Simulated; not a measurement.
# K3Au3Sb2, PBE: a self-consistent calculation at fixed positions

Program: an electronic-structure code (development build), plane waves with its own PAW datasets. The cell is a crystal's, with a point defect. It was generated, and needn't be a real material.

## Input

Lengths are in Å, energies in eV and positions fractional. Keys for the starting density, mixing and convergence are left out.

```yaml
crystal:
  lattice:
    - [6.382659, 0.006499, 0.047325]
    - [-3.185701, 5.445637, 0.100615]
    - [-3.134682, 1.979131, 7.440464]
  atoms:
    - { symbol: K, position: [0.498845, 0.496701, 0.500496] }
    - { symbol: K, position: [0.506516, 0.005089, 0.006514] }
    - { symbol: Au, position: [0.989813, 0.497481, 0.992872] }
    - { symbol: Au, position: [0.516791, 0.49393, 0.008646] }
    - { symbol: Sb, position: [0.227084, 0.756086, 0.725262] }
    - { symbol: Sb, position: [0.762747, 0.247779, 0.267044] }
    - { symbol: K, position: [0.09175, 0.917591, 0.261622] }
    - { symbol: Au, position: [0.931566, 0.101146, 0.74471] }
kpoints:
  mp_grid: { grid: [4, 4, 3], shift: [0.0, 0.0, 0.0] }
magnetization:
  spin_polarized: false
scf:
  occupations: { method: fermi_dirac }
  lower_state_search: "off"
hamiltonian:
  pseudopotentials: { kind: paw }
  xc: pbe
basis:
  ecutwfc: 420
```

## Result

- Free energy: -57030.3788 eV per cell, -7128.7974 eV per atom (its zero depends on the PAW datasets)
- Energy extrapolated to zero smearing: -57030.3339 eV per cell
- Valence electrons: 114
- k-points at the start of the run: 26
- Spin: not polarised

Electrons near each atom are the smooth valence density's integral over a sphere (radii in Å: K 1.40, Au 1.40, Sb 1.40). The spheres may overlap, only waves up to 11 Å⁻¹ are summed, and the values aren't ionic charges.

| Atom | Electrons |
|---|---|
| K 1 | 7.79 |
| K 2 | 8.06 |
| Au 3 | 17.86 |
| Au 4 | 17.82 |
| Sb 5 | 13.07 |
| Sb 6 | 13.24 |
| K 7 | 7.84 |
| Au 8 | 17.60 |

Long-wave Fourier components of the smooth valence density, as its integral over the cell times exp(-iG·r), in electrons:

| h k l | d, Å | Re | Im |
|---|---|---|---|
| 0 0 1 | 7.416 | 30.3 | 9.09 |
| 1 0 0 | 5.393 | 9.41 | 6.05 |
| 1 -1 -1 | 5.354 | 5.61 | -6.34 |
| 0 1 0 | 5.234 | -12.3 | -7.42 |
| 0 1 1 | 4.980 | -29.9 | 5.45 |
| 1 -1 0 | 4.912 | -13.3 | 3.64 |
| 1 0 -1 | 4.869 | -14.7 | -7.56 |
| 1 0 1 | 3.986 | 10.9 | 13.4 |
| 1 -1 -2 | 3.932 | 10.0 | -7.47 |
| 0 1 -1 | 3.806 | -6.90 | -7.47 |
| 0 0 2 | 3.708 | -0.45 | -1.86 |
| 0 1 2 | 3.524 | -38.4 | 4.21 |
| 1 -1 1 | 3.443 | -23.0 | 0.78 |
| 1 0 -2 | 3.403 | -25.3 | -3.12 |

This state isn't known to be the ground state.
